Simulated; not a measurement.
# Lu8, a composed functional: a self-consistent calculation at fixed positions

Program: an electronic-structure code (development build), plane waves with its own PAW datasets. The cell is strained, with displaced atoms. It was generated, and needn't be a real material.

## Input

Lengths are in Å, energies in eV and positions fractional. Keys for the starting density, mixing and convergence are left out.

```yaml
crystal:
  lattice:
    - [5.165592, 2.955279, -0.050667]
    - [-3.44948, 5.920521, 0.046839]
    - [-0.058768, 0.008972, 5.441482]
  atoms:
    - { symbol: Lu, position: [0.107101, 0.253898, 0.235527] }
    - { symbol: Lu, position: [0.213077, 0.785672, 0.159359] }
    - { symbol: Lu, position: [0.643199, 0.995717, 0.230976] }
    - { symbol: Lu, position: [0.640406, 0.483905, 0.24234] }
    - { symbol: Lu, position: [0.300439, 0.510175, 0.761584] }
    - { symbol: Lu, position: [0.328973, 0.991475, 0.658609] }
    - { symbol: Lu, position: [0.78018, 0.306463, 0.765901] }
    - { symbol: Lu, position: [0.826806, 0.729489, 0.740662] }
kpoints:
  mp_grid: { grid: [3, 3, 4], shift: [0.5, 0.0, 0.5] }
magnetization:
  spin_polarized: false
scf:
  occupations: { method: fermi_dirac, width: 0.0153 }
  lower_state_search: "off"
hamiltonian:
  pseudopotentials: { kind: paw }
  xc: { exchange: { rpbe: 0.64, rpw86: 0.36 }, correlation: pbe }
basis:
  ecutwfc: 420
```

## Result

- Free energy: -118122.5828 eV per cell, -14765.3228 eV per atom (its zero depends on the PAW datasets)
- Energy extrapolated to zero smearing: -118122.5779 eV per cell
- Valence electrons: 200
- k-points at the start of the run: 18
- Spin: not polarised

Electrons near each atom are the smooth valence density's integral over a sphere (radii in Å: Lu 1.40). The spheres may overlap, only waves up to 11 Å⁻¹ are summed, and the values aren't ionic charges.

| Atom | Electrons |
|---|---|
| Lu 1 | 22.91 |
| Lu 2 | 23.02 |
| Lu 3 | 22.94 |
| Lu 4 | 22.96 |
| Lu 5 | 22.97 |
| Lu 6 | 22.94 |
| Lu 7 | 23.01 |
| Lu 8 | 22.91 |

Long-wave Fourier components of the smooth valence density, as its integral over the cell times exp(-iG·r), in electrons:

| h k l | d, Å | Re | Im |
|---|---|---|---|
| 0 1 0 | 6.851 | -6.28 | 1.68 |
| 1 0 0 | 5.950 | -8.51 | -0.08 |
| 0 0 1 | 5.441 | 8.10 | 0.01 |
| 1 -1 0 | 4.510 | -16.2 | -6.24 |
| 1 1 0 | 4.476 | 5.98 | -17.5 |
| 0 1 1 | 4.289 | -17.7 | -10.9 |
| 0 1 -1 | 4.233 | -0.77 | 21.3 |
| 1 0 -1 | 4.050 | 7.67 | -4.33 |
| 1 0 1 | 3.982 | 4.92 | 4.44 |
| 1 -1 -1 | 3.510 | -22.2 | 11.1 |
| 1 1 -1 | 3.463 | 28.5 | 15.3 |
| 1 1 1 | 3.450 | 2.62 | 2.47 |
| 1 -1 1 | 3.436 | 10.2 | 5.33 |
| 0 2 0 | 3.426 | 6.30 | 20.5 |

This state isn't known to be the ground state.
